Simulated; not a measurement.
# SrFeO2, a composed functional: a self-consistent calculation at fixed positions

Program: an electronic-structure code (development build), plane waves with its own PAW datasets. The cell is strained, with displaced atoms. It was generated, and needn't be a real material.

## Input

Lengths are in Å, energies in eV and positions fractional. Keys for the starting density, mixing and convergence are left out.

```yaml
crystal:
  lattice:
    - [3.801736, -0.050361, -0.064447]
    - [-0.050361, 4.123188, -0.101884]
    - [-0.056111, -0.088705, 3.367763]
  atoms:
    - { symbol: Sr, position: [0.484462, 0.499495, 0.496217] }
    - { symbol: Fe, position: [0.99904, 0.975972, 0.0324], spin: 4.0 }
    - { symbol: O, position: [0.475894, 0.017271, 0.971785] }
    - { symbol: O, position: [0.994823, 0.537249, 0.015353] }
kpoints:
  mp_grid: { grid: [5, 5, 5], shift: [0, 0, 0] }
magnetization:
  spin_polarized: true
scf:
  occupations: { method: fermi_dirac }
hamiltonian:
  pseudopotentials: { kind: paw }
  xc:
    exchange: pbe
    correlation: pbe
    exx: { coeff: 0.318, omega: 0.303 }
basis:
  ecutwfc: 420
```

## Result

- Free energy: -9163.9531 eV per cell, -2290.9883 eV per atom (its zero depends on the PAW datasets)
- Energy extrapolated to zero smearing: -9163.9531 eV per cell
- Valence electrons: 38
- k-points at the start of the run: 63
- Spin: collinear
- Total spin moment of the cell: about 4.0 μB

Electrons near each atom are the smooth valence density's integral over a sphere (radii in Å: Sr 1.40, Fe 1.40, O 0.95). The spheres may overlap, only waves up to 11 Å⁻¹ are summed, and the values aren't ionic charges. The spin moments are the program's own, from other spheres that don't overlap.

| Atom | Electrons | Spin moment, μB |
|---|---|---|
| Sr 1 | 8.16 | -0.01 |
| Fe 2 | 16.14 | 3.27 |
| O 3 | 5.80 | 0.14 |
| O 4 | 5.80 | 0.16 |

Long-wave Fourier components of the smooth valence density, as its integral over the cell times exp(-iG·r), in electrons:

| h k l | d, Å | Re | Im |
|---|---|---|---|
| 0 1 0 | 4.118 | 6.59 | 2.62 |
| 1 0 0 | 3.799 | 6.74 | -1.13 |
| 0 0 1 | 3.363 | 16.1 | -2.13 |
| 1 -1 0 | 2.830 | 6.66 | -3.54 |
| 1 1 0 | 2.756 | 6.28 | 2.82 |
| 0 1 -1 | 2.673 | 13.7 | 2.95 |
| 1 0 -1 | 2.562 | 13.7 | 3.05 |
| 0 1 1 | 2.541 | 14.0 | 1.15 |
| 1 0 1 | 2.476 | 13.5 | -3.05 |
| 1 1 -1 | 2.197 | -1.16 | 3.84 |
| 1 -1 1 | 2.176 | -0.74 | -5.44 |
| 1 -1 -1 | 2.155 | -0.28 | -1.14 |
| 1 1 1 | 2.072 | -0.02 | -0.47 |
| 0 2 0 | 2.059 | 16.8 | 0.49 |

This state isn't known to be the ground state.
